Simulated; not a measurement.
# CH4, PBEsol: a self-consistent calculation at fixed positions

Program: an electronic-structure code (development build), plane waves with its own PAW datasets. The system is an isolated atom, molecule or cluster in a periodic box.

## Input

Lengths are in Å, energies in eV and positions fractional. Keys for the starting density, mixing and convergence are left out.

```yaml
crystal:
  lattice:
    - [9.236075, 0.0, 0.0]
    - [0.0, 9.199369, 0.0]
    - [0.0, 0.0, 9.295823]
  atoms:
    - { symbol: C, position: [0.486010789, 0.465610224, 0.517793644] }
    - { symbol: H, position: [0.588036515, 0.429469733, 0.527102235] }
    - { symbol: H, position: [0.485164863, 0.586392782, 0.549054648] }
    - { symbol: H, position: [0.448535982, 0.458377652, 0.409315602] }
    - { symbol: H, position: [0.411963485, 0.413607218, 0.590684398] }
kpoints:
  mp_grid: { grid: [1, 1, 1], shift: [0.0, 0.0, 0.0] }
magnetization:
  spin_polarized: false
scf:
  occupations: { method: fixed }
  lower_state_search: "off"
hamiltonian:
  pseudopotentials: { kind: paw }
  xc: pbesol
basis:
  ecutwfc: 420
```

## Result

- Free energy: -310.1611 eV per cell, -62.0322 eV per atom (its zero depends on the PAW datasets)
- Valence electrons: 8
- k-points at the start of the run: 1
- Spin: not polarised

Electrons near each atom are the smooth valence density's integral over a sphere (radii in Å: C 1.06, H 0.66). The spheres may overlap, only waves up to 11 Å⁻¹ are summed, and the values aren't ionic charges.

| Atom | Electrons |
|---|---|
| C 1 | 4.68 |
| H 2 | 0.98 |
| H 3 | 0.80 |
| H 4 | 0.89 |
| H 5 | 0.88 |

Long-wave Fourier components of the smooth valence density, as its integral over the cell times exp(-iG·r), in electrons:

| h k l | d, Å | Re | Im |
|---|---|---|---|
| 0 0 1 | 9.296 | -7.23 | 0.87 |
| 1 0 0 | 9.236 | -7.26 | -0.72 |
| 0 1 0 | 9.199 | -7.12 | -1.46 |
| 1 0 1 | 6.552 | 6.66 | -0.18 |
| 1 0 -1 | 6.552 | 6.50 | 1.34 |
| 0 1 1 | 6.539 | 6.58 | 0.58 |
| 0 1 -1 | 6.539 | 6.31 | 2.02 |
| 1 1 0 | 6.518 | 6.33 | 1.90 |
| 1 -1 0 | 6.518 | 6.61 | -0.63 |
| 1 1 1 | 5.337 | -5.93 | -1.05 |
| 1 1 -1 | 5.337 | -5.63 | -2.22 |
| 1 -1 1 | 5.337 | -5.93 | 1.29 |
| 1 -1 -1 | 5.337 | -6.02 | -0.06 |
| 0 0 2 | 4.648 | 5.35 | -1.45 |

This state isn't known to be the ground state.
